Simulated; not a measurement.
# Sr7O8, r2SCAN: a self-consistent calculation at fixed positions

Program: an electronic-structure code (development build), plane waves with its own PAW datasets. The cell is a crystal's, with a point defect. It was generated, and needn't be a real material.

## Input

Lengths are in Å, energies in eV and positions fractional. Keys for the starting density, mixing and convergence are left out.

```yaml
crystal:
  lattice:
    - [0.0, 5.20972814, 5.20972814]
    - [5.20972814, 0.0, 5.20972814]
    - [5.20972814, 5.20972814, 0.0]
  atoms:
    - { symbol: Sr, position: [0.0, 0.0, 0.5] }
    - { symbol: Sr, position: [0.0, 0.5, 0.0] }
    - { symbol: Sr, position: [0.0, 0.5, 0.5] }
    - { symbol: Sr, position: [0.5, 0.0, 0.0] }
    - { symbol: Sr, position: [0.5, 0.0, 0.5] }
    - { symbol: Sr, position: [0.5, 0.5, 0.0] }
    - { symbol: Sr, position: [0.5, 0.5, 0.5] }
    - { symbol: O, position: [0.25, 0.25, 0.25] }
    - { symbol: O, position: [0.25, 0.25, 0.75], spin: 0.3333 }
    - { symbol: O, position: [0.25, 0.75, 0.25], spin: 0.3333 }
    - { symbol: O, position: [0.25, 0.75, 0.75], spin: 0.3333 }
    - { symbol: O, position: [0.75, 0.25, 0.25], spin: 0.3333 }
    - { symbol: O, position: [0.75, 0.25, 0.75], spin: 0.3333 }
    - { symbol: O, position: [0.75, 0.75, 0.25], spin: 0.3333 }
    - { symbol: O, position: [0.75, 0.75, 0.75] }
kpoints:
  mp_grid: { grid: [3, 3, 3], shift: [0.0, 0.0, 0.0] }
magnetization:
  spin_polarized: true
scf:
  occupations: { method: gaussian, width: 0.0647 }
hamiltonian:
  pseudopotentials: { kind: paw }
  xc: r2scan
basis:
  ecutwfc: 500
```

## Result

- Free energy: -29452.1002 eV per cell, -1963.4733 eV per atom (its zero depends on the PAW datasets)
- Energy extrapolated to zero smearing: -29452.0921 eV per cell
- Valence electrons: 118
- k-points at the start of the run: 4
- Spin: collinear
- Total spin moment of the cell: about 2.0 μB

Electrons near each atom are the smooth valence density's integral over a sphere (radii in Å: Sr 1.40, O 0.95). The spheres may overlap, only waves up to 11 Å⁻¹ are summed, and the values aren't ionic charges. The spin moments are the program's own, from other spheres that don't overlap.

| Atom | Electrons | Spin moment, μB |
|---|---|---|
| Sr 1 | 8.08 | -0.01 |
| Sr 2 | 8.08 | -0.01 |
| Sr 3 | 8.08 | -0.01 |
| Sr 4 | 8.08 | -0.01 |
| Sr 5 | 8.08 | -0.01 |
| Sr 6 | 8.08 | -0.01 |
| Sr 7 | 8.11 | 0.01 |
| O 8 | 5.65 | 0.00 |
| O 9 | 5.55 | 0.34 |
| O 10 | 5.55 | 0.34 |
| O 11 | 5.55 | 0.34 |
| O 12 | 5.55 | 0.34 |
| O 13 | 5.55 | 0.34 |
| O 14 | 5.55 | 0.34 |
| O 15 | 5.65 | 0.00 |

Long-wave Fourier components of the smooth valence density, as its integral over the cell times exp(-iG·r), in electrons:

| h k l | d, Å | Re | Im |
|---|---|---|---|
| 0 0 1 | 6.016 | -7.72 | 0.00 |
| 0 1 0 | 6.016 | -7.72 | 0.00 |
| 1 0 0 | 6.016 | -7.72 | 0.00 |
| 1 1 1 | 6.016 | -7.72 | 0.00 |
| 0 1 1 | 5.210 | -7.40 | 0.00 |
| 1 0 1 | 5.210 | -7.40 | 0.00 |
| 1 1 0 | 5.210 | -7.40 | 0.00 |
| 1 2 1 | 3.684 | -5.61 | 0.00 |
| 2 1 1 | 3.684 | -5.61 | 0.00 |
| 0 1 -1 | 3.684 | -5.61 | 0.00 |
| 1 0 -1 | 3.684 | -5.61 | 0.00 |
| 1 1 2 | 3.684 | -5.61 | 0.00 |
| 1 -1 0 | 3.684 | -5.61 | 0.00 |
| 0 2 1 | 3.142 | -4.85 | 0.00 |

This state isn't known to be the ground state.
